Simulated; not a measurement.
# Mn2Pt2Mg2, r2SCAN: a self-consistent calculation at fixed positions

Program: an electronic-structure code (development build), plane waves with its own PAW datasets. The cell is a known structure type with other elements put in, at an estimated volume. It was generated, and needn't be a real material.

## Input

Lengths are in Å, energies in eV and positions fractional. Keys for the starting density, mixing and convergence are left out.

```yaml
crystal:
  lattice:
    - [3.964421, 0.0, 0.0]
    - [0.0, 3.964421, 0.0]
    - [0.0, 0.0, 6.542793]
  atoms:
    - { symbol: Mn, position: [0.75, 0.25, 0.5] }
    - { symbol: Mn, position: [0.25, 0.75, 0.5] }
    - { symbol: Pt, position: [0.25, 0.25, 0.7483] }
    - { symbol: Pt, position: [0.75, 0.75, 0.2517] }
    - { symbol: Mg, position: [0.25, 0.25, 0.1623] }
    - { symbol: Mg, position: [0.75, 0.75, 0.8377] }
kpoints:
  mp_grid: { grid: [5, 5, 3], shift: [0.0, 0.0, 0.5] }
magnetization:
  spin_polarized: false
scf:
  occupations: { method: fermi_dirac }
  lower_state_search: "off"
hamiltonian:
  pseudopotentials: { kind: paw }
  xc: r2scan
basis:
  ecutwfc: 500
```

## Result

- Free energy: -36733.1509 eV per cell, -6122.1918 eV per atom (its zero depends on the PAW datasets)
- Energy extrapolated to zero smearing: -36732.9916 eV per cell
- Valence electrons: 86
- k-points at the start of the run: 12
- Spin: not polarised

Electrons near each atom are the smooth valence density's integral over a sphere (radii in Å: Mn 1.40, Pt 1.40, Mg 1.40). The spheres may overlap, only waves up to 11 Å⁻¹ are summed, and the values aren't ionic charges.

| Atom | Electrons |
|---|---|
| Mn 1 | 14.53 |
| Mn 2 | 14.53 |
| Pt 3 | 17.11 |
| Pt 4 | 17.11 |
| Mg 5 | 8.98 |
| Mg 6 | 8.98 |

Long-wave Fourier components of the smooth valence density, as its integral over the cell times exp(-iG·r), in electrons:

| h k l | d, Å | Re | Im |
|---|---|---|---|
| 0 0 1 | 6.543 | -18.3 | 0.00 |
| 0 1 1 | 3.391 | 11.4 | 0.00 |
| 0 1 -1 | 3.391 | -11.4 | 0.00 |
| 1 0 1 | 3.391 | 11.4 | 0.00 |
| 1 0 -1 | 3.391 | -11.4 | 0.00 |
| 0 0 2 | 3.271 | -8.28 | 0.00 |
| 1 1 0 | 2.803 | -14.2 | 0.00 |
| 1 -1 0 | 2.803 | 14.2 | 0.00 |
| 1 1 1 | 2.577 | -25.3 | 0.00 |
| 1 1 -1 | 2.577 | -25.3 | 0.00 |
| 1 -1 1 | 2.577 | 25.3 | 0.00 |
| 1 -1 -1 | 2.577 | 25.3 | 0.00 |
| 0 1 2 | 2.523 | -12.0 | 0.00 |
| 0 1 -2 | 2.523 | 12.0 | 0.00 |

This state isn't known to be the ground state.
